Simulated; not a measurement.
# Sr2Ge2O6, a composed functional: a self-consistent calculation at fixed positions

Program: an electronic-structure code (development build), plane waves with its own PAW datasets. The cell is a known structure type with other elements put in, at an estimated volume, with no exact symmetry. It was generated, and needn't be a real material.

## Input

Lengths are in Å, energies in eV and positions fractional. Keys for the starting density, mixing and convergence are left out.

```yaml
crystal:
  lattice:
    - [3.83054343, 0.05589973, -3.71845702]
    - [0.06874824, 3.88160923, 0.01284851]
    - [3.95488631, 0.08159675, 3.8427999]
  atoms:
    - { symbol: Sr, position: [0.999817, 0.017328, 0.98706] }
    - { symbol: Sr, position: [0.490216, 0.991276, 0.502745] }
    - { symbol: Ge, position: [0.983361, 0.51676, 0.529699] }
    - { symbol: Ge, position: [0.500927, 0.480842, 0.989873] }
    - { symbol: O, position: [0.248466, 0.511722, 0.764183] }
    - { symbol: O, position: [0.734328, 0.466046, 0.246403] }
    - { symbol: O, position: [0.992294, 0.030868, 0.521191] }
    - { symbol: O, position: [0.483659, 0.033582, 0.964235] }
    - { symbol: O, position: [0.248685, 0.509996, 0.246222] }
    - { symbol: O, position: [0.747696, 0.486428, 0.762056] }
kpoints:
  mp_grid: { grid: [4, 5, 3], shift: [0.0, 0.0, 0.0] }
magnetization:
  spin_polarized: false
scf:
  occupations: { method: fermi_dirac }
  lower_state_search: "off"
hamiltonian:
  pseudopotentials: { kind: paw }
  xc: { exchange: r2scan, correlation: pbe }
basis:
  ecutwfc: 500
```

## Result

- Free energy: -19133.9484 eV per cell, -1913.3948 eV per atom (its zero depends on the PAW datasets)
- Energy extrapolated to zero smearing: -19133.9466 eV per cell
- Valence electrons: 84
- k-points at the start of the run: 31
- Spin: not polarised

Electrons near each atom are the smooth valence density's integral over a sphere (radii in Å: Sr 1.40, Ge 1.40, O 0.95). The spheres may overlap, only waves up to 11 Å⁻¹ are summed, and the values aren't ionic charges.

| Atom | Electrons |
|---|---|
| Sr 1 | 8.11 |
| Sr 2 | 8.07 |
| Ge 3 | 13.97 |
| Ge 4 | 14.67 |
| O 5 | 5.85 |
| O 6 | 5.76 |
| O 7 | 5.80 |
| O 8 | 5.86 |
| O 9 | 5.76 |
| O 10 | 5.94 |

Long-wave Fourier components of the smooth valence density, as its integral over the cell times exp(-iG·r), in electrons:

| h k l | d, Å | Re | Im |
|---|---|---|---|
| 0 0 1 | 5.510 | 1.31 | 5.62 |
| 1 0 0 | 5.335 | -0.58 | 0.47 |
| 1 0 1 | 3.889 | -19.3 | 0.17 |
| 0 1 0 | 3.880 | -19.5 | -3.43 |
| 1 0 -1 | 3.779 | -18.9 | -3.12 |
| 0 1 1 | 3.217 | -1.63 | -3.37 |
| 1 1 0 | 3.168 | 2.41 | 0.10 |
| 0 1 -1 | 3.130 | -0.84 | -2.77 |
| 1 -1 0 | 3.108 | -1.42 | -3.02 |
| 1 1 1 | 2.796 | 18.0 | 0.12 |
| 0 0 2 | 2.755 | 16.5 | 0.13 |
| 1 -1 -1 | 2.715 | 16.8 | -0.06 |
| 1 -1 1 | 2.700 | 17.9 | -2.11 |
| 1 1 -1 | 2.699 | 17.2 | 4.26 |

This state isn't known to be the ground state.
